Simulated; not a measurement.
# Rb2, PBE: a self-consistent calculation at fixed positions

Program: an electronic-structure code (development build), plane waves with its own PAW datasets. The cell is a known structure type with other elements put in, then strained and with its atoms displaced. It was generated, and needn't be a real material.

## Input

Lengths are in Å, energies in eV and positions fractional. Keys for the starting density, mixing and convergence are left out.

```yaml
crystal:
  lattice:
    - [4.994965, -0.006611, -0.01224]
    - [-2.503208, 4.34169, -0.012841]
    - [-0.031899, -0.057058, 12.909877]
  atoms:
    - { symbol: Rb, position: [0.316244, 0.647454, 0.250138] }
    - { symbol: Rb, position: [0.679385, 0.334116, 0.745091] }
kpoints:
  mp_grid: { grid: [4, 4, 2], shift: [0.0, 0.5, 0.0] }
magnetization:
  spin_polarized: false
scf:
  occupations: { method: fermi_dirac, width: 0.0266 }
  lower_state_search: "off"
hamiltonian:
  pseudopotentials: { kind: paw }
  xc: pbe
basis:
  ecutwfc: 420
```

## Result

- Free energy: -6534.3925 eV per cell, -3267.1963 eV per atom (its zero depends on the PAW datasets)
- Energy extrapolated to zero smearing: -6534.3902 eV per cell
- Valence electrons: 18
- k-points at the start of the run: 16
- Spin: not polarised

Electrons near each atom are the smooth valence density's integral over a sphere (radii in Å: Rb 1.40). The spheres may overlap, only waves up to 11 Å⁻¹ are summed, and the values aren't ionic charges.

| Atom | Electrons |
|---|---|
| Rb 1 | 7.42 |
| Rb 2 | 7.42 |

Long-wave Fourier components of the smooth valence density, as its integral over the cell times exp(-iG·r), in electrons:

| h k l | d, Å | Re | Im |
|---|---|---|---|
| 0 0 1 | 12.909 | -0.27 | 0.00 |
| 0 0 2 | 6.455 | -14.4 | -0.43 |
| 0 1 0 | 4.338 | -6.43 | -0.37 |
| 1 -1 0 | 4.334 | -6.11 | 0.27 |
| 1 0 0 | 4.324 | -4.83 | -0.07 |
| 0 0 3 | 4.303 | 0.56 | 0.03 |
| 0 1 -1 | 4.123 | -9.27 | -0.40 |
| 1 0 -1 | 4.111 | 10.3 | -0.01 |
| 1 -1 1 | 4.109 | 9.63 | -0.28 |
| 1 -1 -1 | 4.108 | -9.43 | 0.56 |
| 0 1 1 | 4.101 | 9.42 | 0.69 |
| 1 0 1 | 4.089 | -10.1 | -0.29 |
| 0 1 -2 | 3.615 | 5.90 | 0.17 |
| 1 0 -2 | 3.607 | 3.94 | -0.06 |

This state isn't known to be the ground state.
